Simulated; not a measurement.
# La7, r2SCAN: a self-consistent calculation at fixed positions

Program: an electronic-structure code (development build), plane waves with its own PAW datasets. The cell is a crystal's, with a point defect. It was generated, and needn't be a real material.

## Input

Lengths are in Å, energies in eV and positions fractional. Keys for the starting density, mixing and convergence are left out.

```yaml
crystal:
  lattice:
    - [0.059011, 5.179973, 5.202518]
    - [5.216641, 0.072044, 5.189485]
    - [5.221168, 5.171467, 0.067517]
  atoms:
    - { symbol: La, position: [0.004185, 0.983642, 0.001037] }
    - { symbol: La, position: [0.017555, 0.008765, 0.460804] }
    - { symbol: La, position: [0.99412, 0.513242, 0.968194] }
    - { symbol: La, position: [0.994329, 0.488225, 0.483066] }
    - { symbol: La, position: [0.491465, 0.993517, 0.525065] }
    - { symbol: La, position: [0.497623, 0.487583, 0.011] }
    - { symbol: La, position: [0.506209, 0.504975, 0.464811] }
kpoints:
  mp_grid: { grid: [3, 3, 3], shift: [0.0, 0.5, 0.0] }
magnetization:
  spin_polarized: false
scf:
  occupations: { method: fermi_dirac }
  lower_state_search: "off"
hamiltonian:
  pseudopotentials: { kind: paw }
  xc: r2scan
basis:
  ecutwfc: 500
```

## Result

- Free energy: -43851.1434 eV per cell, -6264.4491 eV per atom (its zero depends on the PAW datasets)
- Energy extrapolated to zero smearing: -43850.9442 eV per cell
- Valence electrons: 77
- k-points at the start of the run: 14
- Spin: not polarised

Electrons near each atom are the smooth valence density's integral over a sphere (radii in Å: La 1.40). The spheres may overlap, only waves up to 11 Å⁻¹ are summed, and the values aren't ionic charges.

| Atom | Electrons |
|---|---|
| La 1 | 8.28 |
| La 2 | 8.27 |
| La 3 | 8.27 |
| La 4 | 8.33 |
| La 5 | 8.27 |
| La 6 | 8.29 |
| La 7 | 8.28 |

Long-wave Fourier components of the smooth valence density, as its integral over the cell times exp(-iG·r), in electrons:

| h k l | d, Å | Re | Im |
|---|---|---|---|
| 1 1 1 | 6.039 | 8.29 | -1.16 |
| 1 0 0 | 5.948 | 8.16 | -0.78 |
| 0 0 1 | 5.934 | -7.77 | -2.41 |
| 0 1 0 | 5.927 | -8.19 | 0.41 |
| 0 1 1 | 5.189 | -7.50 | 2.04 |
| 1 1 0 | 5.162 | 7.34 | -1.68 |
| 1 0 1 | 5.139 | 7.16 | 0.42 |
| 1 2 1 | 3.679 | 5.26 | -0.38 |
| 1 1 2 | 3.674 | 5.15 | 1.35 |
| 2 1 1 | 3.670 | -5.21 | 1.11 |
| 1 0 -1 | 3.640 | 5.00 | 0.58 |
| 1 -1 0 | 3.629 | 5.01 | -1.79 |
| 0 1 -1 | 3.614 | -4.58 | 0.27 |
| 1 2 2 | 3.149 | 3.70 | 3.80 |

This state isn't known to be the ground state.
